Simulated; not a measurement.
# V2F6, r2SCAN: a self-consistent calculation at fixed positions

Program: an electronic-structure code (development build), plane waves with its own PAW datasets. The cell is a known structure type with other elements put in, at an estimated volume. It was generated, and needn't be a real material.

## Input

Lengths are in Å, energies in eV and positions fractional. Keys for the starting density, mixing and convergence are left out.

```yaml
crystal:
  lattice:
    - [5.17526874, 0.0, 0.0]
    - [-2.58763437, 4.48191721, 0.0]
    - [-2.58763437, 1.49397207, 4.50186129]
  atoms:
    - { symbol: V, position: [0.0, 0.0, 0.0], spin: 2.0 }
    - { symbol: V, position: [0.5, 0.5, 0.5], spin: 2.0 }
    - { symbol: F, position: [0.144, 0.25, 0.25] }
    - { symbol: F, position: [0.75, 0.644, 0.25] }
    - { symbol: F, position: [0.356, 0.856, 0.25] }
    - { symbol: F, position: [0.856, 0.75, 0.75] }
    - { symbol: F, position: [0.25, 0.356, 0.75] }
    - { symbol: F, position: [0.644, 0.144, 0.75] }
kpoints:
  mp_grid: { grid: [4, 4, 4], shift: [0.0, 0.0, 0.5] }
magnetization:
  spin_polarized: true
scf:
  occupations: { method: fermi_dirac }
hamiltonian:
  pseudopotentials: { kind: paw }
  xc: r2scan
basis:
  ecutwfc: 500
```

## Result

- Free energy: -10701.4876 eV per cell, -1337.6860 eV per atom (its zero depends on the PAW datasets)
- Energy extrapolated to zero smearing: -10701.4732 eV per cell
- Valence electrons: 68
- k-points at the start of the run: 32 (the crystal's symmetry wasn't imposed)
- Spin: collinear
- Total spin moment of the cell: about 4.0 μB

Electrons near each atom are the smooth valence density's integral over a sphere (radii in Å: V 1.40, F 0.96). The spheres may overlap, only waves up to 11 Å⁻¹ are summed, and the values aren't ionic charges. The spin moments are the program's own, from other spheres that don't overlap.

| Atom | Electrons | Spin moment, μB |
|---|---|---|
| V 1 | 12.73 | 1.56 |
| V 2 | 12.73 | 1.56 |
| F 3 | 6.77 | 0.02 |
| F 4 | 6.77 | 0.01 |
| F 5 | 6.77 | 0.01 |
| F 6 | 6.77 | 0.02 |
| F 7 | 6.77 | 0.01 |
| F 8 | 6.77 | 0.01 |

Long-wave Fourier components of the smooth valence density, as its integral over the cell times exp(-iG·r), in electrons:

| h k l | d, Å | Re | Im |
|---|---|---|---|
| 1 0 0 | 4.254 | 0.03 | 0.00 |
| 1 -1 -1 | 4.254 | -0.03 | 0.00 |
| 0 1 1 | 3.734 | 25.3 | 0.00 |
| 1 0 -1 | 3.734 | 25.3 | 0.00 |
| 1 -1 0 | 3.734 | 25.3 | 0.00 |
| 0 1 -1 | 2.697 | 9.26 | 0.00 |
| 1 0 1 | 2.697 | 9.27 | 0.00 |
| 1 -1 -2 | 2.697 | 9.27 | 0.00 |
| 1 1 0 | 2.588 | 1.24 | 0.00 |
| 1 -2 -1 | 2.588 | 1.24 | 0.00 |
| 2 -1 -1 | 2.588 | 1.24 | 0.00 |
| 1 0 -2 | 2.313 | 0.04 | 0.00 |
| 1 -1 1 | 2.313 | -0.04 | 0.00 |
| 0 0 2 | 2.251 | -13.9 | 0.00 |

This state isn't known to be the ground state.
